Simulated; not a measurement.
# MgPbLi2, PBE: a self-consistent calculation at fixed positions

Program: an electronic-structure code (development build), plane waves with its own PAW datasets. The cell is a slab in vacuum. It was generated, and needn't be a real material.

## Input

Lengths are in Å, energies in eV and positions fractional. Keys for the starting density, mixing and convergence are left out.

```yaml
crystal:
  lattice:
    - [4.933883, 0.0, 0.0]
    - [2.46239, -4.251278, 0.0]
    - [0.0, 0.0, 13.210103]
  atoms:
    - { symbol: Mg, position: [0.199989, 0.221167, 0.18994] }
    - { symbol: Pb, position: [0.575839, 0.502567, 0.033681] }
    - { symbol: Li, position: [0.525328, 0.551726, 0.274689] }
    - { symbol: Li, position: [0.88526, 0.847807, 0.115986] }
kpoints:
  mp_grid: { grid: [4, 4, 1], shift: [0.5, 0.0, 0.0] }
magnetization:
  spin_polarized: false
scf:
  occupations: { method: fermi_dirac }
  lower_state_search: "off"
hamiltonian:
  pseudopotentials: { kind: paw }
  xc: pbe
basis:
  ecutwfc: 420
```

## Result

- Free energy: -14238.3283 eV per cell, -3559.5821 eV per atom (its zero depends on the PAW datasets)
- Energy extrapolated to zero smearing: -14238.2474 eV per cell
- Valence electrons: 30
- k-points at the start of the run: 8
- Spin: not polarised

Electrons near each atom are the smooth valence density's integral over a sphere (radii in Å: Mg 1.40, Pb 1.40, Li 1.40). The spheres may overlap, only waves up to 11 Å⁻¹ are summed, and the values aren't ionic charges.

| Atom | Electrons |
|---|---|
| Mg 1 | 8.77 |
| Pb 2 | 11.93 |
| Li 3 | 2.39 |
| Li 4 | 2.56 |

Long-wave Fourier components of the smooth valence density, as the integral over the cell of the density times exp(-iG·r), in electrons:

| h k l | d, Å | Re | Im |
|---|---|---|---|
| 0 0 1 | 13.210 | 18.6 | -16.6 |
| 0 0 2 | 6.605 | 2.21 | -13.1 |
| 0 0 3 | 4.403 | 0.29 | -2.33 |
| 1 0 0 | 4.269 | -6.78 | -1.35 |
| 1 1 0 | 4.266 | 3.23 | -7.31 |
| 0 1 0 | 4.251 | -9.16 | -5.32 |
| 1 0 1 | 4.062 | -10.8 | 3.03 |
| 1 0 -1 | 4.062 | -1.24 | 2.04 |
| 1 1 1 | 4.059 | 1.30 | -1.10 |
| 1 1 -1 | 4.059 | 9.28 | -7.19 |
| 0 1 1 | 4.047 | -13.1 | 0.31 |
| 0 1 -1 | 4.047 | -2.29 | -3.35 |
| 1 0 2 | 3.586 | -8.80 | 8.39 |
| 1 0 -2 | 3.586 | -4.77 | 9.08 |

This state isn't known to be the ground state.
